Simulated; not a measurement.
# PIF2, r2SCANh: a self-consistent calculation at fixed positions

Program: an electronic-structure code (development build), plane waves with its own PAW datasets. The cell is a known structure type with other elements put in, at an estimated volume. It was generated, and needn't be a real material.

## Input

Lengths are in Å, energies in eV and positions fractional. Keys for the starting density, mixing and convergence are left out.

```yaml
crystal:
  lattice:
    - [1.935819, 3.352934, 0.0]
    - [-1.935819, 3.352934, 0.0]
    - [-1.935819, 1.117642, 6.54225]
  atoms:
    - { symbol: P, position: [0.5, 0.0, 0.5] }
    - { symbol: I, position: [0.0, 0.0, 0.0] }
    - { symbol: F, position: [0.2313, 0.5374, 0.6939] }
    - { symbol: F, position: [0.7687, 0.4626, 0.3061] }
kpoints:
  mp_grid: { grid: [3, 3, 2], shift: [0, 0, 0] }
magnetization:
  spin_polarized: false
scf:
  occupations: { method: fermi_dirac }
hamiltonian:
  pseudopotentials: { kind: paw }
  xc: r2scanh
basis:
  ecutwfc: 500
```

## Result

The hybrid ran on the mesh above. Its free energy and density were then corrected to a 5×6×3 mesh, by adding the change that an r2SCAN run showed between the two meshes.

- Free energy: -9899.2385 eV per cell, -2474.8096 eV per atom (its zero depends on the PAW datasets)
- Valence electrons: 36
- k-points at the start of the run: 8
- Spin: not polarised

Electrons near each atom are the smooth valence density's integral over a sphere (radii in Å: P 1.39, I 1.40, F 0.96). The spheres may overlap, only waves up to 11 Å⁻¹ are summed, and the values aren't ionic charges.

| Atom | Electrons |
|---|---|
| P 1 | 3.31 |
| I 2 | 14.85 |
| F 3 | 6.56 |
| F 4 | 6.56 |

Long-wave Fourier components of the smooth valence density, as its integral over the cell times exp(-iG·r), in electrons:

| h k l | d, Å | Re | Im |
|---|---|---|---|
| 0 0 1 | 6.542 | 6.67 | 0.00 |
| 0 1 1 | 3.305 | 10.4 | 0.00 |
| 1 1 0 | 3.305 | 10.4 | 0.00 |
| 1 0 0 | 3.305 | 10.4 | 0.00 |
| 0 0 2 | 3.271 | 3.79 | 0.00 |
| 0 1 0 | 3.173 | 1.22 | 0.00 |
| 1 1 1 | 3.173 | 1.24 | 0.00 |
| 1 0 -1 | 3.173 | 1.24 | 0.00 |
| 0 1 2 | 2.768 | 19.8 | 0.00 |
| 1 0 1 | 2.768 | 19.8 | 0.00 |
| 1 1 -1 | 2.768 | 19.8 | 0.00 |
| 0 1 -1 | 2.550 | 13.2 | 0.00 |
| 1 0 -2 | 2.550 | 13.2 | 0.00 |
| 1 1 2 | 2.550 | 13.2 | 0.00 |

This state isn't known to be the ground state.
